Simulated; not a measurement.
# CuSi2, a composed functional +U: a self-consistent calculation at fixed positions

Program: an electronic-structure code (development build), plane waves with its own PAW datasets. The cell is a known structure type with other elements put in, then strained and with its atoms displaced. It was generated, and needn't be a real material.

## Input

Lengths are in Å, energies in eV and positions fractional. Keys for the starting density, mixing and convergence are left out.

```yaml
crystal:
  lattice:
    - [0.081756, 3.117935, -0.018687]
    - [3.138546, 0.081756, -0.058687]
    - [1.682139, 1.622768, -3.907762]
  atoms:
    - { symbol: Cu, position: [0.053514, 0.083614, 0.993201] }
    - { symbol: Si, position: [0.342114, 0.295922, 0.34795] }
    - { symbol: Si, position: [0.729252, 0.66377, 0.638877] }
kpoints:
  mp_grid: { grid: [6, 6, 5], shift: [0.5, 0.0, 0.5] }
magnetization:
  spin_polarized: true
scf:
  occupations: { method: fermi_dirac }
hamiltonian:
  pseudopotentials: { kind: paw }
  xc: { exchange: rpw86, correlation: lyp }
  hubbard:
    projectors: all-electron-ortho-atomic
    sites: [{ species: Cu, l: d, u_eff: 4.32 }]
basis:
  ecutwfc: 420
```

## Result

- Free energy: -7947.4622 eV per cell, -2649.1541 eV per atom (its zero depends on the PAW datasets)
- Energy extrapolated to zero smearing: -7947.4418 eV per cell
- Valence electrons: 27
- k-points at the start of the run: 90
- Spin: collinear, with every site's spin moment under 0.01 μB

Electrons near each atom are the smooth valence density's integral over a sphere (radii in Å: Cu 1.40, Si 1.40). The spheres may overlap, only waves up to 11 Å⁻¹ are summed, and the values aren't ionic charges.

| Atom | Electrons |
|---|---|
| Cu 1 | 19.02 |
| Si 2 | 3.74 |
| Si 3 | 3.73 |

Eigenvalues of the Hubbard occupation matrices (spin up; spin down):

- Cu 1 3d: 0.97 0.97 0.97 0.98 0.99; 0.97 0.97 0.97 0.98 0.99

Long-wave Fourier components of the smooth valence density, as its integral over the cell times exp(-iG·r), in electrons:

| h k l | d, Å | Re | Im |
|---|---|---|---|
| 0 0 1 | 3.867 | 13.7 | 0.59 |
| 0 1 1 | 2.942 | 11.8 | -6.93 |
| 1 0 1 | 2.900 | 12.7 | -3.97 |
| 1 0 0 | 2.879 | 12.9 | -4.59 |
| 0 1 0 | 2.868 | 11.6 | -7.30 |
| 1 1 1 | 2.269 | 9.16 | -9.18 |
| 1 -1 0 | 2.154 | 12.2 | 2.15 |
| 0 1 2 | 2.028 | 10.6 | -4.91 |
| 1 0 2 | 1.996 | 11.1 | -2.84 |
| 1 1 2 | 1.987 | 8.03 | -7.95 |
| 1 0 -1 | 1.976 | 10.5 | -4.18 |
| 0 1 -1 | 1.956 | 9.40 | -6.04 |
| 0 0 2 | 1.933 | 11.1 | 0.95 |
| 1 1 0 | 1.928 | 7.21 | -8.39 |

This state isn't known to be the ground state.
